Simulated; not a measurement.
# Fe2As2Rh2, PBE with spin-orbit coupling: a self-consistent calculation at fixed positions

Program: an electronic-structure code (development build), plane waves with its own PAW datasets. The cell is a known structure type with other elements put in, at an estimated volume. It was generated, and needn't be a real material.

## Input

Lengths are in Å, energies in eV and positions fractional. Keys for the starting density, mixing and convergence are left out.

```yaml
crystal:
  lattice:
    - [3.716961, 0.0, 0.0]
    - [0.0, 3.716961, 0.0]
    - [0.0, 0.0, 5.953155]
  atoms:
    - { symbol: Fe, position: [0.0, 0.0, 0.0], spin: 4, spin_axis: [0.0, 0.0, 1.0] }
    - { symbol: Fe, position: [0.5, 0.5, 0.0], spin: 4, spin_axis: [0.0, 0.0, 1.0] }
    - { symbol: As, position: [0.0, 0.5, 0.746] }
    - { symbol: As, position: [0.5, 0.0, 0.254] }
    - { symbol: Rh, position: [0.0, 0.5, 0.3293], spin: 1, spin_axis: [0.0, 0.0, 1.0] }
    - { symbol: Rh, position: [0.5, 0.0, 0.6707], spin: 1, spin_axis: [0.0, 0.0, 1.0] }
kpoints:
  mp_grid: { grid: [5, 5, 3], shift: [0.0, 0.0, 0.5] }
magnetization:
  noncollinear: true
  spin_orbit: true
scf:
  occupations: { method: cold, width: 0.0823 }
hamiltonian:
  pseudopotentials: { kind: paw_fr }
  xc: pbe
basis:
  ecutwfc: 420
```

## Result

- Free energy: -31484.4695 eV per cell, -5247.4116 eV per atom (its zero depends on the PAW datasets)
- Energy extrapolated to zero smearing: -31484.4699 eV per cell
- Valence electrons: 96
- k-points at the start of the run: 12
- Spin: spinor wavefunctions
- Total spin moment of the cell: about (0.0, 0.0, 3.8) μB

Electrons near each atom are the smooth valence density's integral over a sphere (radii in Å: Fe 1.40, As 1.40, Rh 1.40). The spheres may overlap, only waves up to 11 Å⁻¹ are summed, and the values aren't ionic charges. The spin moments are the program's own, under a smooth weight round each atom that overlaps its neighbours', so an atom can show some of a neighbour's spin and they needn't add up to the total.

| Atom | Electrons | Spin moment (x, y, z), μB |
|---|---|---|
| Fe 1 | 16.22 | 0.00, 0.00, 1.68 |
| Fe 2 | 16.22 | 0.00, 0.00, 1.68 |
| As 3 | 14.57 | 0.00, 0.00, -0.03 |
| As 4 | 14.57 | 0.00, 0.00, -0.03 |
| Rh 5 | 16.31 | 0.00, 0.00, 0.21 |
| Rh 6 | 16.31 | 0.00, 0.00, 0.21 |

Long-wave Fourier components of the smooth valence density, as the integral over the cell of the density times exp(-iG·r), in electrons:

| h k l | d, Å | Re | Im |
|---|---|---|---|
| 0 0 1 | 5.953 | 14.1 | 0.00 |
| 0 1 1 | 3.153 | 0.00 | -1.06 |
| 0 1 -1 | 3.153 | 0.00 | 1.06 |
| 1 0 1 | 3.153 | 0.00 | 1.06 |
| 1 0 -1 | 3.153 | 0.00 | -1.06 |
| 0 0 2 | 2.977 | -8.62 | 0.00 |
| 1 1 0 | 2.628 | -16.1 | 0.00 |
| 1 -1 0 | 2.628 | -16.1 | 0.00 |
| 1 1 1 | 2.404 | 28.3 | 0.00 |
| 1 1 -1 | 2.404 | 28.3 | 0.00 |
| 1 -1 1 | 2.404 | 28.3 | 0.00 |
| 1 -1 -1 | 2.404 | 28.3 | 0.00 |
| 0 1 2 | 2.323 | 0.00 | -13.0 |
| 0 1 -2 | 2.323 | 0.00 | 13.0 |

This state isn't known to be the ground state.
